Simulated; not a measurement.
# Ag3BO3, a composed functional: a self-consistent calculation at fixed positions

Program: an electronic-structure code (development build), plane waves with its own PAW datasets. The cell is a slab in vacuum. It was generated, and needn't be a real material.

## Input

Lengths are in Å, energies in eV and positions fractional. Keys for the starting density, mixing and convergence are left out.

```yaml
crystal:
  lattice:
    - [5.885468, 0.0, 0.0]
    - [2.573283, -5.312574, 0.0]
    - [0.0, 0.0, 12.230889]
  atoms:
    - { symbol: Ag, position: [0.841437, 0.668927, 0.209528] }
    - { symbol: Ag, position: [0.434141, 0.565644, 0.083977] }
    - { symbol: Ag, position: [0.343773, 0.155162, 0.213942] }
    - { symbol: B, position: [0.925476, 0.073367, 0.081795] }
    - { symbol: O, position: [0.680161, 0.17937, 0.046952] }
    - { symbol: O, position: [0.051445, 0.214815, 0.077837] }
    - { symbol: O, position: [0.03187, 0.824932, 0.110635] }
kpoints:
  mp_grid: { grid: [4, 4, 1], shift: [0.5, 0.5, 0.0] }
magnetization:
  spin_polarized: false
scf:
  occupations: { method: gaussian, width: 0.1163 }
  lower_state_search: "off"
hamiltonian:
  pseudopotentials: { kind: paw }
  xc: { exchange: pbe, correlation: vwn5 }
basis:
  ecutwfc: 420
```

## Result

- Free energy: -24816.9908 eV per cell, -3545.2844 eV per atom (its zero depends on the PAW datasets)
- Energy extrapolated to zero smearing: -24816.9830 eV per cell
- Valence electrons: 78
- k-points at the start of the run: 8
- Spin: not polarised

Electrons near each atom are the smooth valence density's integral over a sphere (radii in Å: Ag 1.40, B 1.15, O 0.95). The spheres may overlap, only waves up to 11 Å⁻¹ are summed, and the values aren't ionic charges.

| Atom | Electrons |
|---|---|
| Ag 1 | 17.87 |
| Ag 2 | 17.89 |
| Ag 3 | 17.79 |
| B 4 | 5.57 |
| O 5 | 5.76 |
| O 6 | 5.76 |
| O 7 | 5.83 |

Long-wave Fourier components of the smooth valence density, as its integral over the cell times exp(-iG·r), in electrons:

| h k l | d, Å | Re | Im |
|---|---|---|---|
| 0 0 1 | 12.231 | 42.8 | -54.6 |
| 0 0 2 | 6.115 | -11.5 | -45.9 |
| 0 1 0 | 5.313 | -5.71 | 0.77 |
| 1 0 0 | 5.297 | -4.91 | -3.31 |
| 1 1 0 | 4.994 | -7.79 | 4.06 |
| 0 1 1 | 4.873 | -3.16 | 1.93 |
| 0 1 -1 | 4.873 | -8.43 | -2.97 |
| 1 0 1 | 4.861 | -7.28 | -0.41 |
| 1 0 -1 | 4.861 | -1.55 | -3.50 |
| 1 1 1 | 4.624 | 15.3 | 21.5 |
| 1 1 -1 | 4.624 | 10.7 | -16.0 |
| 0 0 3 | 4.077 | -18.7 | -7.86 |
| 0 1 2 | 4.011 | -0.95 | 2.25 |
| 0 1 -2 | 4.011 | -7.43 | -9.69 |

This state isn't known to be the ground state.
